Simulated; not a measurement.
# Co2O4, r2SCAN: a self-consistent calculation at fixed positions

Program: an electronic-structure code (development build), plane waves with its own PAW datasets. The cell is a known structure type with other elements put in, at an estimated volume. It was generated, and needn't be a real material.

## Input

Lengths are in Å, energies in eV and positions fractional. Keys for the starting density, mixing and convergence are left out.

```yaml
crystal:
  lattice:
    - [4.48620661, 0.0, 0.0]
    - [0.0, 4.48620661, 0.0]
    - [0.0, 0.0, 2.94901544]
  atoms:
    - { symbol: Co, position: [0.0, 0.0, 0.0], spin: 3.0 }
    - { symbol: Co, position: [0.5, 0.5, 0.5], spin: 3.0 }
    - { symbol: O, position: [0.304, 0.304, 0.0] }
    - { symbol: O, position: [0.696, 0.696, 0.0] }
    - { symbol: O, position: [0.804, 0.196, 0.5] }
    - { symbol: O, position: [0.196, 0.804, 0.5] }
kpoints:
  mp_grid: { grid: [4, 4, 6], shift: [0.0, 0.0, 0.5] }
magnetization:
  spin_polarized: true
scf:
  occupations: { method: fermi_dirac }
hamiltonian:
  pseudopotentials: { kind: paw }
  xc: r2scan
basis:
  ecutwfc: 500
```

## Result

- Free energy: -12532.9126 eV per cell, -2088.8188 eV per atom (its zero depends on the PAW datasets)
- Energy extrapolated to zero smearing: -12532.8777 eV per cell
- Valence electrons: 58
- k-points at the start of the run: 18
- Spin: collinear
- Total spin moment of the cell: about 2.4 μB

Electrons near each atom are the smooth valence density's integral over a sphere (radii in Å: Co 1.39, O 0.95). The spheres may overlap, only waves up to 11 Å⁻¹ are summed, and the values aren't ionic charges. The spin moments are the program's own, from other spheres that don't overlap.

| Atom | Electrons | Spin moment, μB |
|---|---|---|
| Co 1 | 17.45 | 0.72 |
| Co 2 | 17.45 | 0.72 |
| O 3 | 5.59 | 0.20 |
| O 4 | 5.59 | 0.20 |
| O 5 | 5.59 | 0.20 |
| O 6 | 5.59 | 0.20 |

Long-wave Fourier components of the smooth valence density, as the integral over the cell of the density times exp(-iG·r), in electrons:

| h k l | d, Å | Re | Im |
|---|---|---|---|
| 1 1 0 | 3.172 | 27.3 | 0.00 |
| 1 -1 0 | 3.172 | 27.3 | 0.00 |
| 0 1 1 | 2.464 | 17.1 | 0.00 |
| 0 1 -1 | 2.464 | 17.1 | 0.00 |
| 1 0 1 | 2.464 | 17.1 | 0.00 |
| 1 0 -1 | 2.464 | 17.1 | 0.00 |
| 0 2 0 | 2.243 | 10.2 | 0.00 |
| 2 0 0 | 2.243 | 10.2 | 0.00 |
| 1 1 1 | 2.160 | -11.7 | 0.00 |
| 1 1 -1 | 2.160 | -11.7 | 0.00 |
| 1 -1 1 | 2.160 | 11.7 | 0.00 |
| 1 -1 -1 | 2.160 | 11.7 | 0.00 |
| 1 2 0 | 2.006 | 7.12 | 0.00 |
| 1 -2 0 | 2.006 | -7.12 | 0.00 |

This state isn't known to be the ground state.
